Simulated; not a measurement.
# Pr4H4Te4, PBE: a self-consistent calculation at fixed positions

Program: an electronic-structure code (development build), plane waves with its own PAW datasets. The cell is a known structure type with other elements put in, then strained and with its atoms displaced. It was generated, and needn't be a real material.

## Input

Lengths are in Å, energies in eV and positions fractional. Keys for the starting density, mixing and convergence are left out.

```yaml
crystal:
  lattice:
    - [6.992093, -0.136777, 0.066643]
    - [-0.07292, 3.845179, -0.017035]
    - [0.087417, -0.041915, 9.464343]
  atoms:
    - { symbol: Pr, position: [0.22782, 0.2929, 0.335821] }
    - { symbol: Pr, position: [0.263862, 0.730369, 0.823841] }
    - { symbol: Pr, position: [0.736295, 0.221783, 0.15972] }
    - { symbol: Pr, position: [0.763737, 0.823515, 0.648647] }
    - { symbol: H, position: [0.115536, 0.292439, 0.008564] }
    - { symbol: H, position: [0.402242, 0.732016, 0.53951] }
    - { symbol: H, position: [0.611493, 0.202476, 0.454579] }
    - { symbol: H, position: [0.945422, 0.740363, 0.976844] }
    - { symbol: Te, position: [0.06692, 0.226156, 0.627136] }
    - { symbol: Te, position: [0.390867, 0.760017, 0.143513] }
    - { symbol: Te, position: [0.555729, 0.259156, 0.831527] }
    - { symbol: Te, position: [0.912271, 0.6762, 0.355953] }
kpoints:
  mp_grid: { grid: [3, 5, 2], shift: [0.5, 0.5, 0.0] }
magnetization:
  spin_polarized: false
scf:
  occupations: { method: fermi_dirac }
  lower_state_search: "off"
hamiltonian:
  pseudopotentials: { kind: paw }
  xc: pbe
basis:
  ecutwfc: 420
```

## Result

- Free energy: -55723.9350 eV per cell, -4643.6613 eV per atom (its zero depends on the PAW datasets)
- Energy extrapolated to zero smearing: -55723.0560 eV per cell
- Valence electrons: 120
- k-points at the start of the run: 16
- Spin: not polarised

Electrons near each atom are the smooth valence density's integral over a sphere (radii in Å: Pr 1.40, H 0.66, Te 1.40). The spheres may overlap, only waves up to 11 Å⁻¹ are summed, and the values aren't ionic charges.

| Atom | Electrons |
|---|---|
| Pr 1 | 10.63 |
| Pr 2 | 10.56 |
| Pr 3 | 10.47 |
| Pr 4 | 10.65 |
| H 5 | 0.54 |
| H 6 | 0.55 |
| H 7 | 0.56 |
| H 8 | 0.55 |
| Te 9 | 14.48 |
| Te 10 | 14.37 |
| Te 11 | 14.43 |
| Te 12 | 14.44 |

Long-wave Fourier components of the smooth valence density, as its integral over the cell times exp(-iG·r), in electrons:

| h k l | d, Å | Re | Im |
|---|---|---|---|
| 0 0 1 | 9.463 | -4.48 | 0.30 |
| 1 0 0 | 6.987 | 1.39 | -2.71 |
| 1 0 1 | 5.671 | -27.7 | -7.45 |
| 1 0 -1 | 5.572 | -27.1 | -0.38 |
| 0 0 2 | 4.731 | -25.5 | -3.21 |
| 1 0 2 | 3.952 | 10.7 | -0.22 |
| 1 0 -2 | 3.885 | 0.10 | 1.74 |
| 0 1 0 | 3.843 | -1.68 | -1.43 |
| 0 1 -1 | 3.571 | -9.04 | -4.09 |
| 0 1 1 | 3.550 | 10.9 | 8.15 |
| 2 0 0 | 3.494 | -3.13 | 4.19 |
| 1 -1 0 | 3.423 | -4.88 | 3.38 |
| 1 1 0 | 3.314 | -0.82 | 3.12 |
| 2 0 1 | 3.297 | 19.8 | 9.08 |

This state isn't known to be the ground state.
